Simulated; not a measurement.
# Se2LuCs, PBE: a self-consistent calculation at fixed positions

Program: an electronic-structure code (development build), plane waves with its own PAW datasets. The cell is a known structure type with other elements put in, then strained and with its atoms displaced. It was generated, and needn't be a real material.

## Input

Lengths are in Å, energies in eV and positions fractional. Keys for the starting density, mixing and convergence are left out.

```yaml
crystal:
  lattice:
    - [4.284643, 0.124587, 0.00348]
    - [-2.034426, 3.659398, -0.03442]
    - [-0.065296, -2.553053, 7.947061]
  atoms:
    - { symbol: Se, position: [0.259653, 0.452213, 0.705211] }
    - { symbol: Se, position: [0.760823, 0.530236, 0.309625] }
    - { symbol: Lu, position: [0.479539, 0.002451, 0.487231] }
    - { symbol: Cs, position: [0.939295, 0.014058, 0.98276] }
kpoints:
  mp_grid: { grid: [5, 5, 3], shift: [0.5, 0.0, 0.5] }
magnetization:
  spin_polarized: false
scf:
  occupations: { method: fermi_dirac }
  lower_state_search: "off"
hamiltonian:
  pseudopotentials: { kind: paw }
  xc: pbe
basis:
  ecutwfc: 420
```

## Result

- Free energy: -31347.5638 eV per cell, -7836.8909 eV per atom (its zero depends on the PAW datasets)
- Energy extrapolated to zero smearing: -31347.5638 eV per cell
- Valence electrons: 66
- k-points at the start of the run: 38
- Spin: not polarised

Electrons near each atom are the smooth valence density's integral over a sphere (radii in Å: Se 1.40, Lu 1.40, Cs 1.40). The spheres may overlap, only waves up to 11 Å⁻¹ are summed, and the values aren't ionic charges.

| Atom | Electrons |
|---|---|
| Se 1 | 15.10 |
| Se 2 | 15.12 |
| Lu 3 | 22.72 |
| Cs 4 | 6.75 |

Long-wave Fourier components of the smooth valence density, as its integral over the cell times exp(-iG·r), in electrons:

| h k l | d, Å | Re | Im |
|---|---|---|---|
| 0 0 1 | 7.924 | -25.5 | -0.56 |
| 0 0 2 | 3.962 | 3.66 | 5.97 |
| 1 0 0 | 3.753 | -14.8 | -0.84 |
| 0 1 -1 | 3.682 | -12.7 | 1.19 |
| 1 0 -1 | 3.631 | -0.41 | 2.45 |
| 1 -1 0 | 3.572 | -9.07 | -1.55 |
| 0 1 0 | 3.529 | -0.80 | -1.95 |
| 1 -1 1 | 3.472 | -2.22 | 10.2 |
| 1 0 1 | 3.195 | 41.8 | 2.86 |
| 0 1 -2 | 3.177 | 41.2 | -1.00 |
| 1 -1 -1 | 3.076 | 38.9 | 0.87 |
| 1 0 -2 | 2.981 | -0.92 | 1.41 |
| 0 1 1 | 2.903 | -2.40 | -0.94 |
| 1 -1 2 | 2.895 | -5.48 | -5.15 |

This state isn't known to be the ground state.
